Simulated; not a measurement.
# Ru6Sn2PdH3Eu, PBE: a self-consistent calculation at fixed positions

Program: an electronic-structure code (development build), plane waves with its own PAW datasets. The cell is a stack of two films. It was generated, and needn't be a real material.

## Input

Lengths are in Å, energies in eV and positions fractional. Keys for the starting density, mixing and convergence are left out.

```yaml
crystal:
  lattice:
    - [3.698542, 0.011525, -0.040363]
    - [0.012058, 3.941333, 0.027941]
    - [-0.136642, 0.090407, 13.060233]
  atoms:
    - { symbol: Ru, position: [0.142178, 0.733647, 0.235333] }
    - { symbol: Ru, position: [0.142586, 0.753826, 0.558785] }
    - { symbol: Ru, position: [0.133657, 0.273455, 0.097542] }
    - { symbol: Ru, position: [0.168955, 0.260443, 0.401162] }
    - { symbol: Sn, position: [0.665096, 0.272273, 0.249045] }
    - { symbol: Sn, position: [0.638736, 0.263159, 0.563729] }
    - { symbol: Ru, position: [0.638704, 0.77442, 0.075089] }
    - { symbol: Ru, position: [0.640508, 0.770174, 0.395375] }
    - { symbol: Pd, position: [0.624713, 0.504077, 0.885492] }
    - { symbol: H, position: [0.670354, 0.51826, 0.729443] }
    - { symbol: H, position: [0.102931, 0.501762, 0.88131] }
    - { symbol: H, position: [0.580484, 0.038495, 0.883813] }
    - { symbol: Eu, position: [0.157313, 0.018995, 0.728277] }
kpoints:
  mp_grid: { grid: [5, 5, 2], shift: [0.5, 0.5, 0.0] }
magnetization:
  spin_polarized: false
scf:
  occupations: { method: fermi_dirac }
  lower_state_search: "off"
hamiltonian:
  pseudopotentials: { kind: paw }
  xc: pbe
basis:
  ecutwfc: 420
```

## Result

- Free energy: -63097.3941 eV per cell, -4853.6457 eV per atom (its zero depends on the PAW datasets)
- Energy extrapolated to zero smearing: -63096.8200 eV per cell
- Valence electrons: 162
- k-points at the start of the run: 26
- Spin: not polarised

Electrons near each atom are the smooth valence density's integral over a sphere (radii in Å: Ru 1.40, Sn 1.40, Pd 1.40, H 0.66, Eu 1.40). The spheres may overlap, only waves up to 11 Å⁻¹ are summed, and the values aren't ionic charges.

| Atom | Electrons |
|---|---|
| Ru 1 | 15.36 |
| Ru 2 | 15.39 |
| Ru 3 | 15.13 |
| Ru 4 | 15.30 |
| Sn 5 | 12.72 |
| Sn 6 | 12.59 |
| Ru 7 | 14.98 |
| Ru 8 | 15.25 |
| Pd 9 | 17.29 |
| H 10 | 0.58 |
| H 11 | 0.62 |
| H 12 | 0.59 |
| Eu 13 | 14.96 |

Long-wave Fourier components of the smooth valence density, as its integral over the cell times exp(-iG·r), in electrons:

| h k l | d, Å | Re | Im |
|---|---|---|---|
| 0 0 1 | 13.057 | -11.5 | -22.6 |
| 0 0 2 | 6.529 | 1.55 | -5.03 |
| 0 0 3 | 4.352 | -9.55 | -2.98 |
| 0 1 0 | 3.941 | -5.24 | 2.61 |
| 0 1 1 | 3.788 | -10.2 | 4.23 |
| 0 1 -1 | 3.758 | -13.1 | -3.13 |
| 1 0 0 | 3.698 | -1.79 | -2.60 |
| 1 0 -1 | 3.578 | -8.27 | 13.2 |
| 1 0 1 | 3.538 | -6.31 | 8.39 |
| 0 1 2 | 3.395 | -7.91 | -10.8 |
| 0 1 -2 | 3.353 | -9.06 | 16.9 |
| 0 0 4 | 3.264 | -13.5 | -10.9 |
| 1 0 -2 | 3.248 | 3.88 | 23.4 |
| 1 0 2 | 3.188 | -21.5 | -5.28 |

This state isn't known to be the ground state.
